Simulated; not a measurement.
# Sb2Mn2N2, r2SCAN: a self-consistent calculation at fixed positions

Program: an electronic-structure code (development build), plane waves with its own PAW datasets. The cell is a known structure type with other elements put in, at an estimated volume. It was generated, and needn't be a real material.

## Input

Lengths are in Å, energies in eV and positions fractional. Keys for the starting density, mixing and convergence are left out.

```yaml
crystal:
  lattice:
    - [3.559362, 0.0, 0.0]
    - [0.0, 3.559362, 0.0]
    - [0.0, 0.0, 7.535479]
  atoms:
    - { symbol: Sb, position: [0.0, 0.5, 0.0839] }
    - { symbol: Sb, position: [0.5, 0.0, 0.9161] }
    - { symbol: Mn, position: [0.0, 0.5, 0.6503] }
    - { symbol: Mn, position: [0.5, 0.0, 0.3497] }
    - { symbol: "N", position: [0.0, 0.5, 0.33] }
    - { symbol: "N", position: [0.5, 0.0, 0.67] }
kpoints:
  mp_grid: { grid: [5, 5, 3], shift: [0.5, 0.5, 0.5] }
magnetization:
  spin_polarized: false
scf:
  occupations: { method: fermi_dirac }
  lower_state_search: "off"
hamiltonian:
  pseudopotentials: { kind: paw }
  xc: r2scan
basis:
  ecutwfc: 500
```

## Result

- Free energy: -21564.2241 eV per cell, -3594.0373 eV per atom (its zero depends on the PAW datasets)
- Energy extrapolated to zero smearing: -21564.0215 eV per cell
- Valence electrons: 70
- k-points at the start of the run: 12
- Spin: not polarised

Electrons near each atom are the smooth valence density's integral over a sphere (radii in Å: Sb 1.40, Mn 1.40, N 1.02). The spheres may overlap, only waves up to 11 Å⁻¹ are summed, and the values aren't ionic charges.

| Atom | Electrons |
|---|---|
| Sb 1 | 13.65 |
| Sb 2 | 13.65 |
| Mn 3 | 13.87 |
| Mn 4 | 13.87 |
| N 5 | 4.84 |
| N 6 | 4.84 |

Long-wave Fourier components of the smooth valence density, as its integral over the cell times exp(-iG·r), in electrons:

| h k l | d, Å | Re | Im |
|---|---|---|---|
| 0 0 1 | 7.535 | 2.38 | 0.00 |
| 0 0 2 | 3.768 | -1.12 | 0.00 |
| 0 1 1 | 3.218 | 0.00 | -1.81 |
| 0 1 -1 | 3.218 | 0.00 | 1.81 |
| 1 0 1 | 3.218 | 0.00 | 1.81 |
| 1 0 -1 | 3.218 | 0.00 | -1.81 |
| 0 1 2 | 2.587 | 0.00 | 26.3 |
| 0 1 -2 | 2.587 | 0.00 | -26.3 |
| 1 0 2 | 2.587 | 0.00 | -26.3 |
| 1 0 -2 | 2.587 | 0.00 | 26.3 |
| 1 1 0 | 2.517 | -39.2 | 0.00 |
| 1 -1 0 | 2.517 | -39.2 | 0.00 |
| 0 0 3 | 2.512 | 23.4 | 0.00 |
| 1 1 1 | 2.387 | 0.54 | 0.00 |

This state isn't known to be the ground state.
